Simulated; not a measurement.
# BaB2Br5Cu, a composed functional: a self-consistent calculation at fixed positions

Program: an electronic-structure code (development build), plane waves with its own PAW datasets. The cell is a known structure type with other elements put in, at an estimated volume. It was generated, and needn't be a real material.

## Input

Lengths are in Å, energies in eV and positions fractional. Keys for the starting density, mixing and convergence are left out.

```yaml
crystal:
  lattice:
    - [4.245978, 6.000677, 0.0]
    - [4.245978, -6.000677, 0.0]
    - [0.556174, 0.0, -5.170102]
  atoms:
    - { symbol: Ba, position: [0.0, 0.0, 0.0] }
    - { symbol: B, position: [0.4879, 0.8705, 0.6] }
    - { symbol: B, position: [0.1295, 0.5121, 0.4] }
    - { symbol: Br, position: [0.238, 0.762, 0.5] }
    - { symbol: Br, position: [0.5411, 0.0853, 0.757] }
    - { symbol: Br, position: [0.9147, 0.4589, 0.243] }
    - { symbol: Br, position: [0.6666, 0.7608, 0.535] }
    - { symbol: Br, position: [0.2392, 0.3334, 0.465] }
    - { symbol: Cu, position: [0.5898, 0.4102, 0.5] }
kpoints:
  mp_grid: { grid: [2, 2, 2], shift: [0, 0, 0] }
magnetization:
  spin_polarized: false
scf:
  occupations: { method: fermi_dirac }
hamiltonian:
  pseudopotentials: { kind: paw }
  xc: { preset: r2scan0, exx: 0.237 }
basis:
  ecutwfc: 500
```

## Result

The hybrid ran on the mesh above. Its free energy and density were then corrected to a 3×3×4 mesh, by adding the change that an r2SCAN run showed between the two meshes.

- Free energy: -26864.3111 eV per cell, -2984.9235 eV per atom (its zero depends on the PAW datasets)
- Valence electrons: 70
- k-points at the start of the run: 6
- Spin: not polarised

Electrons near each atom are the smooth valence density's integral over a sphere (radii in Å: Ba 1.40, B 1.15, Br 1.40, Cu 1.40). The spheres may overlap, only waves up to 11 Å⁻¹ are summed, and the values aren't ionic charges.

| Atom | Electrons |
|---|---|
| Ba 1 | 7.28 |
| B 2 | 3.76 |
| B 3 | 3.76 |
| Br 4 | 6.56 |
| Br 5 | 6.45 |
| Br 6 | 6.45 |
| Br 7 | 6.46 |
| Br 8 | 6.46 |
| Cu 9 | 18.42 |

Long-wave Fourier components of the smooth valence density, as its integral over the cell times exp(-iG·r), in electrons:

| h k l | d, Å | Re | Im |
|---|---|---|---|
| 1 0 0 | 6.905 | -11.1 | 5.39 |
| 0 1 0 | 6.905 | -11.1 | -5.39 |
| 1 -1 0 | 6.001 | 3.91 | -10.3 |
| 0 0 1 | 5.170 | -29.2 | 0.00 |
| 0 1 1 | 4.324 | 20.0 | 13.3 |
| 1 0 1 | 4.324 | 20.0 | -13.3 |
| 1 1 0 | 4.222 | 9.39 | 0.00 |
| 1 0 -1 | 3.975 | 21.9 | 7.16 |
| 0 1 -1 | 3.975 | 21.9 | -7.16 |
| 1 -1 1 | 3.917 | -2.75 | 8.62 |
| 1 -1 -1 | 3.917 | -2.75 | 8.62 |
| 2 -1 0 | 3.615 | 7.14 | 15.9 |
| 1 -2 0 | 3.615 | 7.14 | 15.9 |
| 1 1 1 | 3.456 | -9.75 | 0.00 |

This state isn't known to be the ground state.
